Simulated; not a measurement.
# Ru5Hf2Sr2H6, r2SCAN: a self-consistent calculation at fixed positions

Program: an electronic-structure code (development build), plane waves with its own PAW datasets. The cell is a stack of two films. It was generated, and needn't be a real material.

## Input

Lengths are in Å, energies in eV and positions fractional. Keys for the starting density, mixing and convergence are left out.

```yaml
crystal:
  lattice:
    - [5.343577, 0.021361, 0.012155]
    - [2.690287, 4.59366, -0.00397]
    - [0.020566, -0.01963, 9.048126]
  atoms:
    - { symbol: Ru, position: [0.43677, 0.335618, 0.365008] }
    - { symbol: Ru, position: [0.27033, 0.176832, 0.148506] }
    - { symbol: Ru, position: [0.421387, 0.845451, 0.352859] }
    - { symbol: Ru, position: [0.924882, 0.348905, 0.369094] }
    - { symbol: Hf, position: [0.57145, 0.533087, 0.087085] }
    - { symbol: Hf, position: [0.933342, 0.826815, 0.191765] }
    - { symbol: Ru, position: [0.609047, 0.790301, 0.726466] }
    - { symbol: Sr, position: [0.937831, 0.135085, 0.852856] }
    - { symbol: Sr, position: [0.272882, 0.464706, 0.590631] }
    - { symbol: H, position: [0.773591, 0.925822, 0.613594] }
    - { symbol: H, position: [0.502936, 0.080798, 0.849475] }
    - { symbol: H, position: [0.451234, 0.668328, 0.836506] }
    - { symbol: H, position: [0.765986, 0.479274, 0.608473] }
    - { symbol: H, position: [0.923531, 0.630386, 0.834077] }
    - { symbol: H, position: [0.332754, 0.916749, 0.602634] }
kpoints:
  mp_grid: { grid: [4, 4, 2], shift: [0.5, 0.5, 0.0] }
magnetization:
  spin_polarized: false
scf:
  occupations: { method: fermi_dirac }
  lower_state_search: "off"
hamiltonian:
  pseudopotentials: { kind: paw }
  xc: r2scan
basis:
  ecutwfc: 500
```

## Result

- Free energy: -68123.3159 eV per cell, -4541.5544 eV per atom (its zero depends on the PAW datasets)
- Energy extrapolated to zero smearing: -68123.1449 eV per cell
- Valence electrons: 158
- k-points at the start of the run: 16
- Spin: not polarised

Electrons near each atom are the smooth valence density's integral over a sphere (radii in Å: Ru 1.40, Hf 1.40, Sr 1.40, H 0.66). The spheres may overlap, only waves up to 11 Å⁻¹ are summed, and the values aren't ionic charges.

| Atom | Electrons |
|---|---|
| Ru 1 | 15.64 |
| Ru 2 | 15.24 |
| Ru 3 | 15.26 |
| Ru 4 | 15.15 |
| Hf 5 | 23.87 |
| Hf 6 | 23.76 |
| Ru 7 | 15.59 |
| Sr 8 | 8.10 |
| Sr 9 | 8.53 |
| H 10 | 0.67 |
| H 11 | 0.66 |
| H 12 | 0.73 |
| H 13 | 0.66 |
| H 14 | 0.66 |
| H 15 | 0.68 |

Long-wave Fourier components of the smooth valence density, as its integral over the cell times exp(-iG·r), in electrons:

| h k l | d, Å | Re | Im |
|---|---|---|---|
| 0 0 1 | 9.048 | 4.38 | -51.1 |
| 1 1 0 | 4.633 | -1.19 | -13.0 |
| 1 0 0 | 4.600 | -18.7 | 5.14 |
| 0 1 0 | 4.583 | -10.7 | 8.61 |
| 0 0 2 | 4.524 | -27.8 | -11.5 |
| 1 1 1 | 4.126 | 19.7 | -9.48 |
| 1 1 -1 | 4.120 | 6.96 | 2.32 |
| 1 0 1 | 4.111 | -6.41 | 7.55 |
| 0 1 -1 | 4.096 | 5.89 | 2.85 |
| 1 0 -1 | 4.090 | 9.95 | 14.8 |
| 0 1 1 | 4.081 | -4.05 | 12.6 |
| 1 1 2 | 3.240 | 28.5 | -5.70 |
| 1 0 2 | 3.236 | -7.71 | -3.72 |
| 1 1 -2 | 3.234 | 2.77 | -7.90 |

This state isn't known to be the ground state.
